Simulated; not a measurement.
# TlCs2F6W, PBE +U: a self-consistent calculation at fixed positions

Program: an electronic-structure code (development build), plane waves with its own PAW datasets. The cell is a known structure type with other elements put in, then strained and with its atoms displaced. It was generated, and needn't be a real material.

## Input

Lengths are in Å, energies in eV and positions fractional. Keys for the starting density, mixing and convergence are left out.

```yaml
crystal:
  lattice:
    - [-0.025911, 4.735689, 4.674802]
    - [4.659233, 0.049231, 4.59966]
    - [4.674773, 4.676087, 0.033691]
  atoms:
    - { symbol: Tl, position: [0.502415, 0.484234, 0.513875] }
    - { symbol: Cs, position: [0.257529, 0.198551, 0.274148] }
    - { symbol: Cs, position: [0.763452, 0.761665, 0.734404] }
    - { symbol: F, position: [0.786738, 0.176889, 0.236866] }
    - { symbol: F, position: [0.235379, 0.829127, 0.192009] }
    - { symbol: F, position: [0.215729, 0.78268, 0.775887] }
    - { symbol: F, position: [0.774639, 0.253352, 0.742328] }
    - { symbol: F, position: [0.193277, 0.189294, 0.818877] }
    - { symbol: F, position: [0.749855, 0.821918, 0.196134] }
    - { symbol: W, position: [0.98538, 0.967234, 0.019405], spin: 1.0 }
kpoints:
  mp_grid: { grid: [4, 4, 4], shift: [0.5, 0.5, 0.0] }
magnetization:
  spin_polarized: true
scf:
  occupations: { method: methfessel_paxton, width: 0.1238 }
hamiltonian:
  pseudopotentials: { kind: paw }
  xc: pbe
  hubbard:
    sites: [{ species: W, l: d, u_eff: 1.83 }]
    projectors: all-electron-ortho-atomic
basis:
  ecutwfc: 420
```

## Result

- Free energy: -38024.1291 eV per cell, -3802.4129 eV per atom (its zero depends on the PAW datasets)
- Energy extrapolated to zero smearing: -38024.1291 eV per cell
- Valence electrons: 87
- k-points at the start of the run: 32
- Spin: collinear
- Total spin moment of the cell: about 3.0 μB

Electrons near each atom are the smooth valence density's integral over a sphere (radii in Å: Tl 1.40, Cs 1.40, F 0.96, W 1.40). The spheres may overlap, only waves up to 11 Å⁻¹ are summed, and the values aren't ionic charges. The spin moments are the program's own, from other spheres that don't overlap.

| Atom | Electrons | Spin moment, μB |
|---|---|---|
| Tl 1 | 11.18 | 0.00 |
| Cs 2 | 6.70 | 0.01 |
| Cs 3 | 6.69 | 0.01 |
| F 4 | 6.74 | 0.04 |
| F 5 | 6.72 | 0.03 |
| F 6 | 6.73 | 0.05 |
| F 7 | 6.68 | 0.02 |
| F 8 | 6.75 | 0.04 |
| F 9 | 6.86 | 0.09 |
| W 10 | 13.08 | 0.99 |

Eigenvalues of the Hubbard occupation matrices (spin up; spin down):

- W 10 5d: 0.23 0.27 0.92 0.97 0.99; 0.10 0.13 0.15 0.20 0.25

Long-wave Fourier components of the smooth valence density, as its integral over the cell times exp(-iG·r), in electrons:

| h k l | d, Å | Re | Im |
|---|---|---|---|
| 1 0 0 | 5.443 | 7.73 | 1.38 |
| 1 1 1 | 5.403 | 5.71 | 2.29 |
| 0 0 1 | 5.351 | 7.68 | -0.27 |
| 0 1 0 | 5.327 | 15.4 | 1.02 |
| 1 0 1 | 4.680 | 22.1 | -1.39 |
| 0 1 1 | 4.680 | 23.2 | -2.81 |
| 1 1 0 | 4.619 | 23.2 | -0.50 |
| 2 1 1 | 3.327 | 12.6 | 1.03 |
| 1 -1 0 | 3.313 | 13.2 | -1.87 |
| 1 1 2 | 3.306 | 12.1 | -1.44 |
| 1 0 -1 | 3.302 | 13.4 | -3.31 |
| 1 2 1 | 3.273 | 13.3 | -1.64 |
| 0 1 -1 | 3.250 | 14.9 | 11.4 |
| 2 0 1 | 2.841 | -0.19 | 0.16 |

This state isn't known to be the ground state.
